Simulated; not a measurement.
# Ni2Se2, LDA: a self-consistent calculation at fixed positions

Program: an electronic-structure code (development build), plane waves with its own PAW datasets. The cell is a known structure type with other elements put in, at an estimated volume. It was generated, and needn't be a real material.

## Input

Lengths are in Å, energies in eV and positions fractional. Keys for the starting density, mixing and convergence are left out.

```yaml
crystal:
  lattice:
    - [5.32405093, 2.66202546, 2.66202546]
    - [2.66202546, 5.32405093, 2.66202546]
    - [2.66202546, 2.66202546, 5.32405093]
  symmetry: { detect: false, time_reversal: true }
  atoms:
    - { symbol: Ni, position: [0.0, 0.0, 0.0], spin: 2.0 }
    - { symbol: Ni, position: [0.5, 0.5, 0.5], spin: 2.0 }
    - { symbol: Se, position: [0.25, 0.25, 0.25] }
    - { symbol: Se, position: [0.75, 0.75, 0.75] }
kpoints:
  mp_grid: { grid: [6, 6, 6], shift: [0.5, 0.5, 0.5] }
magnetization:
  spin_polarized: true
scf:
  occupations: { method: fermi_dirac, width: 0.0913 }
hamiltonian:
  pseudopotentials: { kind: paw }
  xc: lda
basis:
  ecutwfc: 420
```

## Result

- Free energy: -22312.5132 eV per cell, -5578.1283 eV per atom (its zero depends on the PAW datasets)
- Energy extrapolated to zero smearing: -22312.4601 eV per cell
- Valence electrons: 68
- k-points at the start of the run: 108
- Spin: collinear
- Total spin moment of the cell: about 0.0 μB

Electrons near each atom are the smooth valence density's integral over a sphere (radii in Å: Ni 1.38, Se 1.40). The spheres may overlap, only waves up to 11 Å⁻¹ are summed, and the values aren't ionic charges. The spin moments are the program's own, from other spheres that don't overlap.

| Atom | Electrons | Spin moment, μB |
|---|---|---|
| Ni 1 | 17.30 | -0.15 |
| Ni 2 | 17.30 | 0.15 |
| Se 3 | 14.92 | 0.00 |
| Se 4 | 14.92 | 0.00 |

Long-wave Fourier components of the smooth valence density, as the integral over the cell of the density times exp(-iG·r), in electrons:

| h k l | d, Å | Re | Im |
|---|---|---|---|
| 1 0 1 | 3.074 | 5.46 | 0.00 |
| 0 1 1 | 3.074 | 5.46 | 0.00 |
| 1 1 0 | 3.074 | 5.46 | 0.00 |
| 2 2 2 | 3.074 | 5.46 | 0.00 |
| 1 1 2 | 2.662 | 45.4 | 0.00 |
| 2 1 1 | 2.662 | 45.4 | 0.00 |
| 1 2 1 | 2.662 | 45.4 | 0.00 |
| 0 1 -1 | 1.882 | 34.6 | 0.00 |
| 1 0 -1 | 1.882 | 34.6 | 0.00 |
| 1 -1 0 | 1.882 | 34.6 | 0.00 |
| 3 2 3 | 1.882 | 34.6 | 0.00 |
| 2 3 3 | 1.882 | 34.6 | 0.00 |
| 3 3 2 | 1.882 | 34.6 | 0.00 |
| 0 0 2 | 1.605 | 4.80 | 0.00 |

This state isn't known to be the ground state.
